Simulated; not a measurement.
# Ba2YbReO6, PBE +U: a self-consistent calculation at fixed positions

Program: an electronic-structure code (development build), plane waves with its own PAW datasets. The cell is strained, with displaced atoms. It was generated, and needn't be a real material.

## Input

Lengths are in Å, energies in eV and positions fractional. Keys for the starting density, mixing and convergence are left out.

```yaml
crystal:
  lattice:
    - [0.125131, 4.082619, 4.160662]
    - [4.252554, 0.045873, 4.239921]
    - [4.276782, 4.186105, 0.021645]
  atoms:
    - { symbol: Ba, position: [0.248416, 0.233398, 0.284139] }
    - { symbol: Ba, position: [0.695601, 0.703787, 0.755786] }
    - { symbol: Yb, position: [0.534548, 0.487363, 0.50227], spin: 1.0 }
    - { symbol: Re, position: [0.08336, 0.936641, 0.001164], spin: -2.0 }
    - { symbol: O, position: [0.779207, 0.146327, 0.308921] }
    - { symbol: O, position: [0.261433, 0.748279, 0.245876] }
    - { symbol: O, position: [0.223504, 0.830218, 0.720686] }
    - { symbol: O, position: [0.819416, 0.234491, 0.723381] }
    - { symbol: O, position: [0.218026, 0.26076, 0.772834] }
    - { symbol: O, position: [0.741624, 0.773492, 0.238222] }
kpoints:
  mp_grid: { grid: [4, 4, 4], shift: [0.5, 0.5, 0.0] }
magnetization:
  spin_polarized: true
scf:
  occupations: { method: fermi_dirac }
hamiltonian:
  pseudopotentials: { kind: paw }
  xc: pbe
  hubbard:
    projectors: all-electron-ortho-atomic
    sites: [{ species: Yb, l: f, u_eff: 7.16 }]
basis:
  ecutwfc: 420
```

## Result

- Free energy: -39971.9921 eV per cell, -3997.1992 eV per atom (its zero depends on the PAW datasets)
- Energy extrapolated to zero smearing: -39971.9371 eV per cell
- Valence electrons: 95
- k-points at the start of the run: 32
- Spin: collinear
- Total spin moment of the cell: about -0.9 μB

Electrons near each atom are the smooth valence density's integral over a sphere (radii in Å: Ba 1.40, Yb 1.40, Re 1.40, O 0.95). The spheres may overlap, only waves up to 11 Å⁻¹ are summed, and the values aren't ionic charges. The spin moments are the program's own, from other spheres that don't overlap.

| Atom | Electrons | Spin moment, μB |
|---|---|---|
| Ba 1 | 7.45 | -0.01 |
| Ba 2 | 7.51 | -0.02 |
| Yb 3 | 22.36 | 0.89 |
| Re 4 | 14.67 | -0.55 |
| O 5 | 5.63 | -0.04 |
| O 6 | 5.86 | -0.09 |
| O 7 | 5.89 | -0.10 |
| O 8 | 5.72 | -0.01 |
| O 9 | 5.66 | -0.06 |
| O 10 | 5.68 | -0.04 |

Eigenvalues of the Hubbard occupation matrices (spin up; spin down):

- Yb 3 4f: 1.00 1.00 1.00 1.00 1.00 1.00 1.00; 0.10 1.00 1.00 1.00 1.00 1.00 1.00

Long-wave Fourier components of the smooth valence density, as the integral over the cell of the density times exp(-iG·r), in electrons:

| h k l | d, Å | Re | Im |
|---|---|---|---|
| 1 1 1 | 4.884 | -2.16 | 2.47 |
| 0 0 1 | 4.853 | -12.4 | 0.51 |
| 0 1 0 | 4.813 | -3.77 | 2.79 |
| 1 0 0 | 4.693 | -7.17 | -1.77 |
| 0 1 1 | 4.199 | 28.7 | 4.77 |
| 1 1 0 | 4.188 | 28.8 | -9.52 |
| 1 0 1 | 4.109 | 26.5 | -8.59 |
| 1 2 1 | 3.002 | 22.8 | 3.95 |
| 1 1 2 | 2.991 | 21.3 | -2.38 |
| 0 1 -1 | 2.955 | 17.7 | 8.83 |
| 1 0 -1 | 2.930 | 19.4 | -10.4 |
| 2 1 1 | 2.912 | 18.2 | -6.54 |
| 1 -1 0 | 2.885 | 20.1 | -5.67 |
| 1 2 2 | 2.566 | -14.7 | 2.58 |

This state isn't known to be the ground state.
